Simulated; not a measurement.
# ZrO, PBE: a self-consistent calculation at fixed positions

Program: an electronic-structure code (development build), plane waves with its own PAW datasets. The cell is a known structure type with other elements put in, at an estimated volume. It was generated, and needn't be a real material.

## Input

Lengths are in Å, energies in eV and positions fractional. Keys for the starting density, mixing and convergence are left out.

```yaml
crystal:
  lattice:
    - [2.913368, 0.0, 0.0]
    - [0.0, 2.913368, 0.0]
    - [0.0, 0.0, 2.913368]
  atoms:
    - { symbol: Zr, position: [0.5, 0.5, 0.5] }
    - { symbol: O, position: [0.0, 0.0, 0.0] }
kpoints:
  mp_grid: { grid: [6, 6, 6], shift: [0.0, 0.0, 0.0] }
magnetization:
  spin_polarized: false
scf:
  occupations: { method: fermi_dirac }
  lower_state_search: "off"
hamiltonian:
  pseudopotentials: { kind: paw }
  xc: pbe
basis:
  ecutwfc: 420
```

## Result

- Free energy: -4752.4325 eV per cell, -2376.2163 eV per atom (its zero depends on the PAW datasets)
- Energy extrapolated to zero smearing: -4752.4237 eV per cell
- Valence electrons: 18
- k-points at the start of the run: 20
- Spin: not polarised

Electrons near each atom are the smooth valence density's integral over a sphere (radii in Å: Zr 1.40, O 0.95). The spheres may overlap, only waves up to 11 Å⁻¹ are summed, and the values aren't ionic charges.

| Atom | Electrons |
|---|---|
| Zr 1 | 10.28 |
| O 2 | 5.61 |

Long-wave Fourier components of the smooth valence density, as the integral over the cell of the density times exp(-iG·r), in electrons:

| h k l | d, Å | Re | Im |
|---|---|---|---|
| 0 0 1 | 2.913 | -1.46 | 0.00 |
| 0 1 0 | 2.913 | -1.46 | 0.00 |
| 1 0 0 | 2.913 | -1.46 | 0.00 |
| 0 1 1 | 2.060 | 6.46 | 0.00 |
| 0 1 -1 | 2.060 | 6.46 | 0.00 |
| 1 0 1 | 2.060 | 6.46 | 0.00 |
| 1 0 -1 | 2.060 | 6.46 | 0.00 |
| 1 1 0 | 2.060 | 6.46 | 0.00 |
| 1 -1 0 | 2.060 | 6.46 | 0.00 |
| 1 1 1 | 1.682 | 0.31 | 0.00 |
| 1 1 -1 | 1.682 | 0.31 | 0.00 |
| 1 -1 1 | 1.682 | 0.31 | 0.00 |
| 1 -1 -1 | 1.682 | 0.31 | 0.00 |
| 0 0 2 | 1.457 | 3.09 | 0.00 |

This state isn't known to be the ground state.
